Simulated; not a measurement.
# Cs2SbAgCl6, r2SCAN +U: a self-consistent calculation at fixed positions

Program: an electronic-structure code (development build), plane waves with its own PAW datasets. The cell is strained, with displaced atoms. It was generated, and needn't be a real material.

## Input

Lengths are in Å, energies in eV and positions fractional. Keys for the starting density, mixing and convergence are left out.

```yaml
crystal:
  lattice:
    - [-0.036199, 5.192495, 5.193549]
    - [5.099533, 0.00875, 5.148601]
    - [5.135725, 5.183739, -0.027443]
  atoms:
    - { symbol: Cs, position: [0.256126, 0.235149, 0.243525] }
    - { symbol: Cs, position: [0.731443, 0.751408, 0.792236] }
    - { symbol: Sb, position: [0.037694, 0.942698, 0.999538] }
    - { symbol: Ag, position: [0.542024, 0.511736, 0.512737] }
    - { symbol: Cl, position: [0.750031, 0.309382, 0.246029] }
    - { symbol: Cl, position: [0.246076, 0.807042, 0.212623] }
    - { symbol: Cl, position: [0.275383, 0.764092, 0.729137] }
    - { symbol: Cl, position: [0.751239, 0.257518, 0.781459] }
    - { symbol: Cl, position: [0.269089, 0.243848, 0.694977] }
    - { symbol: Cl, position: [0.75596, 0.736622, 0.239] }
kpoints:
  mp_grid: { grid: [3, 3, 3], shift: [0.0, 0.0, 0.0] }
magnetization:
  spin_polarized: false
scf:
  occupations: { method: fermi_dirac, width: 0.021 }
  lower_state_search: "off"
hamiltonian:
  pseudopotentials: { kind: paw }
  xc: r2scan
  hubbard:
    projectors: all-electron-ortho-atomic
    sites: [{ species: Ag, l: d, u_eff: 1.85 }]
basis:
  ecutwfc: 500
```

## Result

- Free energy: -31988.7168 eV per cell, -3198.8717 eV per atom (its zero depends on the PAW datasets)
- Energy extrapolated to zero smearing: -31988.7168 eV per cell
- Valence electrons: 94
- k-points at the start of the run: 14
- Spin: not polarised

Electrons near each atom are the smooth valence density's integral over a sphere (radii in Å: Cs 1.40, Sb 1.40, Ag 1.40, Cl 1.28). The spheres may overlap, only waves up to 11 Å⁻¹ are summed, and the values aren't ionic charges.

| Atom | Electrons |
|---|---|
| Cs 1 | 6.69 |
| Cs 2 | 6.70 |
| Sb 3 | 13.11 |
| Ag 4 | 18.21 |
| Cl 5 | 6.27 |
| Cl 6 | 6.36 |
| Cl 7 | 6.37 |
| Cl 8 | 6.29 |
| Cl 9 | 6.22 |
| Cl 10 | 6.36 |

Eigenvalues of the Hubbard occupation matrices (for one spin):

- Ag 4 4d: 0.97 0.98 0.99 0.99 0.99

Long-wave Fourier components of the smooth valence density, as its integral over the cell times exp(-iG·r), in electrons:

| h k l | d, Å | Re | Im |
|---|---|---|---|
| 1 0 0 | 6.002 | -6.35 | 1.78 |
| 0 0 1 | 5.989 | -1.97 | 0.86 |
| 1 1 1 | 5.946 | -4.17 | 8.63 |
| 0 1 0 | 5.933 | -4.56 | 5.27 |
| 1 1 0 | 5.184 | 25.7 | -10.3 |
| 1 0 1 | 5.184 | 26.6 | -6.21 |
| 0 1 1 | 5.135 | 26.5 | 5.15 |
| 1 0 -1 | 3.674 | 23.4 | 0.06 |
| 2 1 1 | 3.672 | 20.2 | -12.3 |
| 0 1 -1 | 3.659 | 23.5 | 5.27 |
| 1 1 2 | 3.648 | 21.3 | -0.59 |
| 1 -1 0 | 3.648 | 22.2 | -12.7 |
| 1 2 1 | 3.623 | 21.4 | -3.53 |
| 2 1 0 | 3.139 | -1.30 | 6.64 |

This state isn't known to be the ground state.
